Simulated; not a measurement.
# CeB6, PBE: a self-consistent calculation at fixed positions

Program: an electronic-structure code (development build), plane waves with its own PAW datasets. The cell matches entry 5910033 of the Crystallography Open Database, at 0.976 times its volume per atom.

## Input

Lengths are in Å, energies in eV and positions fractional. Keys for the starting density, mixing and convergence are left out.

```yaml
crystal:
  lattice:
    - [4.09531687, 0.0, 0.0]
    - [0.0, 4.09531687, 0.0]
    - [0.0, 0.0, 4.09531687]
  atoms:
    - { symbol: Ce, position: [0.0, 0.0, 0.0] }
    - { symbol: B, position: [0.5, 0.5, 0.207] }
    - { symbol: B, position: [0.5, 0.5, 0.793] }
    - { symbol: B, position: [0.207, 0.5, 0.5] }
    - { symbol: B, position: [0.793, 0.5, 0.5] }
    - { symbol: B, position: [0.5, 0.207, 0.5] }
    - { symbol: B, position: [0.5, 0.793, 0.5] }
kpoints:
  mp_grid: { grid: [5, 5, 5], shift: [0.0, 0.0, 0.0] }
magnetization:
  spin_polarized: true
scf:
  occupations: { method: tetrahedron }
hamiltonian:
  pseudopotentials: { kind: paw }
  xc: pbe
basis:
  ecutwfc: 420
```

## Result

- Free energy: -7514.4389 eV per cell, -1073.4913 eV per atom (its zero depends on the PAW datasets)
- Valence electrons: 30
- k-points at the start of the run: 10
- Spin: collinear
- Total spin moment of the cell: about 0.7 μB

Electrons near each atom are the smooth valence density's integral over a sphere (radii in Å: Ce 1.40, B 1.15). The spheres may overlap, only waves up to 11 Å⁻¹ are summed, and the values aren't ionic charges. The spin moments are the program's own, from other spheres that don't overlap.

| Atom | Electrons | Spin moment, μB |
|---|---|---|
| Ce 1 | 9.30 | 0.57 |
| B 2 | 3.76 | 0.00 |
| B 3 | 3.76 | 0.00 |
| B 4 | 3.76 | 0.00 |
| B 5 | 3.76 | 0.00 |
| B 6 | 3.76 | 0.00 |
| B 7 | 3.76 | 0.00 |

Long-wave Fourier components of the smooth valence density, as its integral over the cell times exp(-iG·r), in electrons:

| h k l | d, Å | Re | Im |
|---|---|---|---|
| 0 0 1 | 4.095 | -0.13 | 0.00 |
| 0 1 0 | 4.095 | -0.13 | 0.00 |
| 1 0 0 | 4.095 | -0.13 | 0.00 |
| 0 1 1 | 2.896 | 5.55 | 0.00 |
| 0 1 -1 | 2.896 | 5.55 | 0.00 |
| 1 0 1 | 2.896 | 5.55 | 0.00 |
| 1 0 -1 | 2.896 | 5.55 | 0.00 |
| 1 1 0 | 2.896 | 5.55 | 0.00 |
| 1 -1 0 | 2.896 | 5.55 | 0.00 |
| 1 1 1 | 2.364 | 4.25 | 0.00 |
| 1 1 -1 | 2.364 | 4.25 | 0.00 |
| 1 -1 1 | 2.364 | 4.25 | 0.00 |
| 1 -1 -1 | 2.364 | 4.25 | 0.00 |
| 0 0 2 | 2.048 | 3.12 | 0.00 |

This state isn't known to be the ground state. An open f shell has many self-consistent states, and a run often ends in a higher one.
